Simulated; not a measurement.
# TlPr, r2SCAN: a self-consistent calculation at fixed positions

Program: an electronic-structure code (development build), plane waves with its own PAW datasets. The cell is a known structure type with other elements put in, then strained and with its atoms displaced. It was generated, and needn't be a real material.

## Input

Lengths are in Å, energies in eV and positions fractional. Keys for the starting density, mixing and convergence are left out.

```yaml
crystal:
  lattice:
    - [3.828089, 0.007126, -0.005081]
    - [0.007126, 3.839343, -0.047388]
    - [-0.005081, -0.047388, 3.733346]
  atoms:
    - { symbol: Tl, position: [0.436362, 0.476029, 0.558411] }
    - { symbol: Pr, position: [0.021668, 0.978372, 0.919934] }
kpoints:
  mp_grid: { grid: [5, 5, 5], shift: [0.0, 0.5, 0.0] }
magnetization:
  spin_polarized: false
scf:
  occupations: { method: fermi_dirac, width: 0.0566 }
  lower_state_search: standard
hamiltonian:
  pseudopotentials: { kind: paw }
  xc: r2scan
basis:
  ecutwfc: 500
```

## Result

- Free energy: -18405.9757 eV per cell, -9202.9879 eV per atom (its zero depends on the PAW datasets)
- Energy extrapolated to zero smearing: -18405.9012 eV per cell
- Valence electrons: 26
- k-points at the start of the run: 63
- Spin: not polarised

Electrons near each atom are the smooth valence density's integral over a sphere (radii in Å: Tl 1.40, Pr 1.40). The spheres may overlap, only waves up to 11 Å⁻¹ are summed, and the values aren't ionic charges.

| Atom | Electrons |
|---|---|
| Tl 1 | 11.56 |
| Pr 2 | 10.51 |

Long-wave Fourier components of the smooth valence density, as its integral over the cell times exp(-iG·r), in electrons:

| h k l | d, Å | Re | Im |
|---|---|---|---|
| 0 1 0 | 3.838 | -1.22 | -0.29 |
| 1 0 0 | 3.828 | -0.64 | -4.45 |
| 0 0 1 | 3.732 | -1.65 | 6.63 |
| 1 1 0 | 2.716 | 9.94 | 3.19 |
| 0 1 -1 | 2.710 | 9.73 | 1.32 |
| 1 -1 0 | 2.705 | 10.4 | 0.24 |
| 1 0 -1 | 2.676 | 8.04 | 1.39 |
| 1 0 1 | 2.669 | 10.3 | 1.86 |
| 0 1 1 | 2.643 | 9.40 | 1.44 |
| 1 1 -1 | 2.217 | 0.19 | -5.13 |
| 1 -1 1 | 2.207 | -1.28 | 1.27 |
| 1 1 1 | 2.176 | -1.53 | 0.71 |
| 1 -1 -1 | 2.174 | -1.25 | -4.71 |
| 0 2 0 | 1.919 | 5.33 | 1.60 |

This state isn't known to be the ground state.
